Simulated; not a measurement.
# AgZn3, PBE0: a self-consistent calculation at fixed positions

Program: an electronic-structure code (development build), plane waves with its own PAW datasets. The cell is a known structure type with other elements put in, at an estimated volume. It was generated, and needn't be a real material.

## Input

Lengths are in Å, energies in eV and positions fractional. Keys for the starting density, mixing and convergence are left out.

```yaml
crystal:
  lattice:
    - [3.510683, 2.026896, 1.427282]
    - [-3.510683, 2.026896, 1.427282]
    - [0.0, -4.053784, 1.427282]
  atoms:
    - { symbol: Ag, position: [0.0, 0.0, 0.0] }
    - { symbol: Zn, position: [0.5085, 0.0069, 0.5085] }
    - { symbol: Zn, position: [0.5085, 0.5085, 0.0069] }
    - { symbol: Zn, position: [0.0069, 0.5085, 0.5085] }
kpoints:
  mp_grid: { grid: [3, 3, 3], shift: [0, 0, 0] }
magnetization:
  spin_polarized: false
scf:
  occupations: { method: gaussian, width: 0.021 }
hamiltonian:
  pseudopotentials: { kind: paw }
  xc: pbe0
basis:
  ecutwfc: 420
```

## Result

The hybrid ran on the mesh above. Its free energy and density were then corrected to a 5×5×5 mesh, by adding the change that a PBE run showed between the two meshes.

- Free energy: -17548.2767 eV per cell, -4387.0692 eV per atom (its zero depends on the PAW datasets)
- Valence electrons: 55
- k-points at the start of the run: 6
- Spin: not polarised

Electrons near each atom are the smooth valence density's integral over a sphere (radii in Å: Ag 1.40, Zn 1.40). The spheres may overlap, only waves up to 11 Å⁻¹ are summed, and the values aren't ionic charges.

| Atom | Electrons |
|---|---|
| Ag 1 | 18.34 |
| Zn 2 | 11.50 |
| Zn 3 | 11.50 |
| Zn 4 | 11.50 |

Long-wave Fourier components of the smooth valence density, as its integral over the cell times exp(-iG·r), in electrons:

| h k l | d, Å | Re | Im |
|---|---|---|---|
| 1 0 -1 | 3.511 | 4.83 | 0.00 |
| 1 -1 0 | 3.511 | 4.83 | 0.00 |
| 0 1 -1 | 3.511 | 4.83 | 0.00 |
| 0 1 0 | 3.501 | 4.87 | 0.58 |
| 1 0 0 | 3.501 | 4.87 | 0.58 |
| 0 0 1 | 3.501 | 4.87 | 0.58 |
| 1 1 -1 | 2.479 | 33.2 | -1.12 |
| 1 -1 1 | 2.479 | 33.2 | -1.12 |
| 1 -1 -1 | 2.479 | 33.2 | 1.12 |
| 1 1 -2 | 2.027 | 2.03 | -0.27 |
| 1 -2 1 | 2.027 | 2.03 | -0.27 |
| 2 -1 -1 | 2.027 | 2.03 | 0.27 |
| 2 0 -1 | 2.025 | 2.00 | 0.15 |
| 0 2 -1 | 2.025 | 2.00 | 0.15 |

This state isn't known to be the ground state.
